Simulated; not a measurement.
# OsC2Au2H5, PBE: a self-consistent calculation at fixed positions

Program: an electronic-structure code (development build), plane waves with its own PAW datasets. The cell is a known structure type with other elements put in, at an estimated volume, with no exact symmetry. It was generated, and needn't be a real material.

## Input

Lengths are in Å, energies in eV and positions fractional. Keys for the starting density, mixing and convergence are left out.

```yaml
crystal:
  lattice:
    - [0.749463, 3.377995, 2.810564]
    - [2.496102, -3.557216, 2.810564]
    - [3.307251, 3.557216, -2.810564]
  atoms:
    - { symbol: Os, position: [0.46058, 0.03012, 0.93218] }
    - { symbol: C, position: [0.8936, 0.763, 0.4234] }
    - { symbol: C, position: [0.626, 0.7185, 0.6915] }
    - { symbol: Au, position: [0.9151, 0.542, 0.1589] }
    - { symbol: Au, position: [0.0706, 0.0166, 0.4888] }
    - { symbol: H, position: [0.4185, 0.5573, 0.6028] }
    - { symbol: H, position: [0.7614, 0.6112, 0.7954] }
    - { symbol: H, position: [0.3153, 0.9934, 0.1269] }
    - { symbol: H, position: [0.2916, 0.1134, 0.845] }
    - { symbol: H, position: [0.6601, 0.1995, 0.9914] }
kpoints:
  mp_grid: { grid: [4, 4, 4], shift: [0.0, 0.5, 0.5] }
magnetization:
  spin_polarized: false
scf:
  occupations: { method: fermi_dirac }
  lower_state_search: "off"
hamiltonian:
  pseudopotentials: { kind: paw }
  xc: pbe
basis:
  ecutwfc: 420
```

## Result

- Free energy: -38231.9130 eV per cell, -3823.1913 eV per atom (its zero depends on the PAW datasets)
- Energy extrapolated to zero smearing: -38231.8750 eV per cell
- Valence electrons: 67
- k-points at the start of the run: 32
- Spin: not polarised

Electrons near each atom are the smooth valence density's integral over a sphere (radii in Å: Os 1.40, C 1.06, Au 1.40, H 0.66). The spheres may overlap, only waves up to 11 Å⁻¹ are summed, and the values aren't ionic charges.

| Atom | Electrons |
|---|---|
| Os 1 | 17.04 |
| C 2 | 7.56 |
| C 3 | 4.57 |
| Au 4 | 18.94 |
| Au 5 | 18.96 |
| H 6 | 0.71 |
| H 7 | 0.71 |
| H 8 | 1.35 |
| H 9 | 1.32 |
| H 10 | 1.34 |

Long-wave Fourier components of the smooth valence density, as its integral over the cell times exp(-iG·r), in electrons:

| h k l | d, Å | Re | Im |
|---|---|---|---|
| 0 0 1 | 4.927 | 2.09 | -5.98 |
| 0 1 0 | 4.688 | 12.8 | 5.85 |
| 0 1 -1 | 4.436 | -12.6 | -17.7 |
| 1 0 0 | 4.300 | 12.9 | 1.88 |
| 1 0 1 | 3.727 | -12.1 | -13.4 |
| 1 -1 1 | 3.466 | -37.3 | 0.08 |
| 1 1 0 | 3.195 | -13.8 | -11.0 |
| 1 -1 0 | 3.143 | -1.98 | -18.8 |
| 1 0 -1 | 2.904 | -18.3 | 19.3 |
| 0 1 1 | 2.856 | -5.65 | 8.04 |
| 1 1 -1 | 2.811 | -22.2 | -1.39 |
| 0 1 -2 | 2.687 | 16.5 | -21.4 |
| 1 -1 2 | 2.602 | 5.24 | -0.86 |
| 0 2 -1 | 2.570 | 4.52 | 1.71 |

This state isn't known to be the ground state.
